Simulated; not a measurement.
# B5Si, PBE: a self-consistent calculation at fixed positions

Program: an electronic-structure code (development build), plane waves with its own PAW datasets. The cell is a crystal's, with a point defect. It was generated, and needn't be a real material.

## Input

Lengths are in Å, energies in eV and positions fractional. Keys for the starting density, mixing and convergence are left out.

```yaml
crystal:
  lattice:
    - [4.150838, -0.03065, -0.050109]
    - [-0.03065, 4.225791, 0.033194]
    - [-0.050109, 0.033194, 4.081038]
  atoms:
    - { symbol: B, position: [0.207621, 0.511114, 0.49612] }
    - { symbol: B, position: [0.501626, 0.222006, 0.495136] }
    - { symbol: B, position: [0.492842, 0.789802, 0.512164] }
    - { symbol: B, position: [0.499194, 0.518361, 0.210666] }
    - { symbol: B, position: [0.493365, 0.48993, 0.787896] }
    - { symbol: Si, position: [0.003423, 0.987561, 0.998347] }
kpoints:
  mp_grid: { grid: [4, 4, 5], shift: [0.5, 0.5, 0.0] }
magnetization:
  spin_polarized: false
scf:
  occupations: { method: fermi_dirac }
  lower_state_search: "off"
hamiltonian:
  pseudopotentials: { kind: paw }
  xc: pbe
basis:
  ecutwfc: 420
```

## Result

- Free energy: -1408.4526 eV per cell, -234.7421 eV per atom (its zero depends on the PAW datasets)
- Energy extrapolated to zero smearing: -1408.4065 eV per cell
- Valence electrons: 19
- k-points at the start of the run: 40
- Spin: not polarised

Electrons near each atom are the smooth valence density's integral over a sphere (radii in Å: B 1.15, Si 1.40). The spheres may overlap, only waves up to 11 Å⁻¹ are summed, and the values aren't ionic charges.

| Atom | Electrons |
|---|---|
| B 1 | 3.26 |
| B 2 | 3.26 |
| B 3 | 3.31 |
| B 4 | 3.34 |
| B 5 | 3.43 |
| Si 6 | 2.48 |

Long-wave Fourier components of the smooth valence density, as its integral over the cell times exp(-iG·r), in electrons:

| h k l | d, Å | Re | Im |
|---|---|---|---|
| 0 1 0 | 4.225 | -3.29 | 0.35 |
| 1 0 0 | 4.150 | -5.71 | -2.13 |
| 0 0 1 | 4.080 | -3.13 | 0.07 |
| 1 -1 0 | 2.982 | 2.58 | 1.31 |
| 0 1 1 | 2.958 | 1.00 | 0.04 |
| 1 0 -1 | 2.945 | 2.55 | 1.41 |
| 1 1 0 | 2.939 | 2.85 | 1.39 |
| 0 1 -1 | 2.912 | 0.75 | -0.03 |
| 1 0 1 | 2.875 | 2.47 | 1.22 |
| 1 -1 -1 | 2.441 | 1.48 | -0.87 |
| 1 1 -1 | 2.392 | 1.27 | -0.88 |
| 1 1 1 | 2.378 | 1.08 | -0.83 |
| 1 -1 1 | 2.376 | 1.44 | -0.80 |
| 0 2 0 | 2.112 | 0.79 | -0.05 |

This state isn't known to be the ground state.
